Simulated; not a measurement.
# Pt2AgS4, PBE: a self-consistent calculation at fixed positions

Program: an electronic-structure code (development build), plane waves with its own PAW datasets. The cell is a known structure type with other elements put in, then strained and with its atoms displaced. It was generated, and needn't be a real material.

## Input

Lengths are in Å, energies in eV and positions fractional. Keys for the starting density, mixing and convergence are left out.

```yaml
crystal:
  lattice:
    - [0.016198, 5.278833, -0.040478]
    - [5.199045, 0.016198, -0.004461]
    - [2.611651, 2.684081, -4.776295]
  atoms:
    - { symbol: Pt, position: [0.489223, 0.507061, 0.013015] }
    - { symbol: Pt, position: [0.770679, 0.215045, 0.527241] }
    - { symbol: Ag, position: [0.013389, 0.018233, 0.981749] }
    - { symbol: S, position: [0.400882, 0.424108, 0.714545] }
    - { symbol: S, position: [0.590212, 0.153213, 0.273417] }
    - { symbol: S, position: [0.889479, 0.883257, 0.693546] }
    - { symbol: S, position: [0.126782, 0.595413, 0.276105] }
kpoints:
  mp_grid: { grid: [4, 4, 4], shift: [0.0, 0.0, 0.5] }
magnetization:
  spin_polarized: false
scf:
  occupations: { method: fermi_dirac }
  lower_state_search: "off"
hamiltonian:
  pseudopotentials: { kind: paw }
  xc: pbe
basis:
  ecutwfc: 420
```

## Result

- Free energy: -36241.1126 eV per cell, -5177.3018 eV per atom (its zero depends on the PAW datasets)
- Energy extrapolated to zero smearing: -36241.0454 eV per cell
- Valence electrons: 79
- k-points at the start of the run: 32
- Spin: not polarised

Electrons near each atom are the smooth valence density's integral over a sphere (radii in Å: Pt 1.40, Ag 1.40, S 1.32). The spheres may overlap, only waves up to 11 Å⁻¹ are summed, and the values aren't ionic charges.

| Atom | Electrons |
|---|---|
| Pt 1 | 17.68 |
| Pt 2 | 17.98 |
| Ag 3 | 18.26 |
| S 4 | 5.59 |
| S 5 | 5.76 |
| S 6 | 6.50 |
| S 7 | 5.95 |

Long-wave Fourier components of the smooth valence density, as its integral over the cell times exp(-iG·r), in electrons:

| h k l | d, Å | Re | Im |
|---|---|---|---|
| 0 0 1 | 4.753 | 12.2 | 2.83 |
| 1 0 1 | 4.645 | -3.91 | -12.9 |
| 1 0 0 | 4.585 | 2.49 | 11.2 |
| 0 1 1 | 4.565 | -0.93 | 15.8 |
| 0 1 0 | 4.558 | 2.83 | -15.2 |
| 1 1 1 | 3.715 | 14.4 | -1.11 |
| 1 -1 0 | 3.693 | 15.2 | 5.96 |
| 1 1 2 | 2.945 | 33.5 | -13.3 |
| 1 -1 1 | 2.930 | 30.6 | 6.14 |
| 1 1 0 | 2.910 | 33.9 | 8.17 |
| 1 -1 -1 | 2.903 | 32.9 | -10.1 |
| 1 0 2 | 2.736 | 7.53 | 11.4 |
| 0 1 2 | 2.708 | 2.50 | -6.28 |
| 0 1 -1 | 2.704 | -1.23 | 5.44 |

This state isn't known to be the ground state.
